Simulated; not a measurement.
# PbMg2, r2SCAN: a self-consistent calculation at fixed positions

Program: an electronic-structure code (development build), plane waves with its own PAW datasets. The cell is strained, with displaced atoms. It was generated, and needn't be a real material.

## Input

Lengths are in Å, energies in eV and positions fractional. Keys for the starting density, mixing and convergence are left out.

```yaml
crystal:
  lattice:
    - [-0.059272, 3.475711, 3.46775]
    - [3.314142, 0.081257, 3.327221]
    - [3.392729, 3.413769, 0.002669]
  atoms:
    - { symbol: Pb, position: [0.995889, 0.012119, 0.00052] }
    - { symbol: Mg, position: [0.262136, 0.240102, 0.231299] }
    - { symbol: Mg, position: [0.762606, 0.751422, 0.746567] }
kpoints:
  mp_grid: { grid: [5, 5, 5], shift: [0.5, 0.0, 0.5] }
magnetization:
  spin_polarized: false
scf:
  occupations: { method: fermi_dirac }
  lower_state_search: "off"
hamiltonian:
  pseudopotentials: { kind: paw }
  xc: r2scan
basis:
  ecutwfc: 500
```

## Result

- Free energy: -15774.1444 eV per cell, -5258.0481 eV per atom (its zero depends on the PAW datasets)
- Energy extrapolated to zero smearing: -15774.1420 eV per cell
- Valence electrons: 34
- k-points at the start of the run: 63
- Spin: not polarised

Electrons near each atom are the smooth valence density's integral over a sphere (radii in Å: Pb 1.40, Mg 1.40). The spheres may overlap, only waves up to 11 Å⁻¹ are summed, and the values aren't ionic charges.

| Atom | Electrons |
|---|---|
| Pb 1 | 12.32 |
| Mg 2 | 8.83 |
| Mg 3 | 8.84 |

Long-wave Fourier components of the smooth valence density, as the integral over the cell of the density times exp(-iG·r), in electrons:

| h k l | d, Å | Re | Im |
|---|---|---|---|
| 1 0 0 | 4.019 | 9.80 | 0.26 |
| 1 1 1 | 3.927 | 8.26 | -0.54 |
| 0 0 1 | 3.924 | 10.3 | 0.02 |
| 0 1 0 | 3.804 | 9.86 | -0.70 |
| 1 0 1 | 3.402 | -6.31 | 0.32 |
| 1 1 0 | 3.392 | -6.30 | 0.33 |
| 0 1 1 | 3.381 | -6.23 | -2.10 |
| 2 1 1 | 2.454 | 18.6 | -0.92 |
| 1 0 -1 | 2.445 | 18.4 | -1.72 |
| 1 1 2 | 2.406 | 18.2 | 0.79 |
| 1 -1 0 | 2.390 | 18.2 | -0.76 |
| 0 1 -1 | 2.353 | 18.0 | -0.94 |
| 1 2 1 | 2.347 | 17.8 | -0.13 |
| 2 1 0 | 2.092 | 4.01 | -0.06 |

This state isn't known to be the ground state.
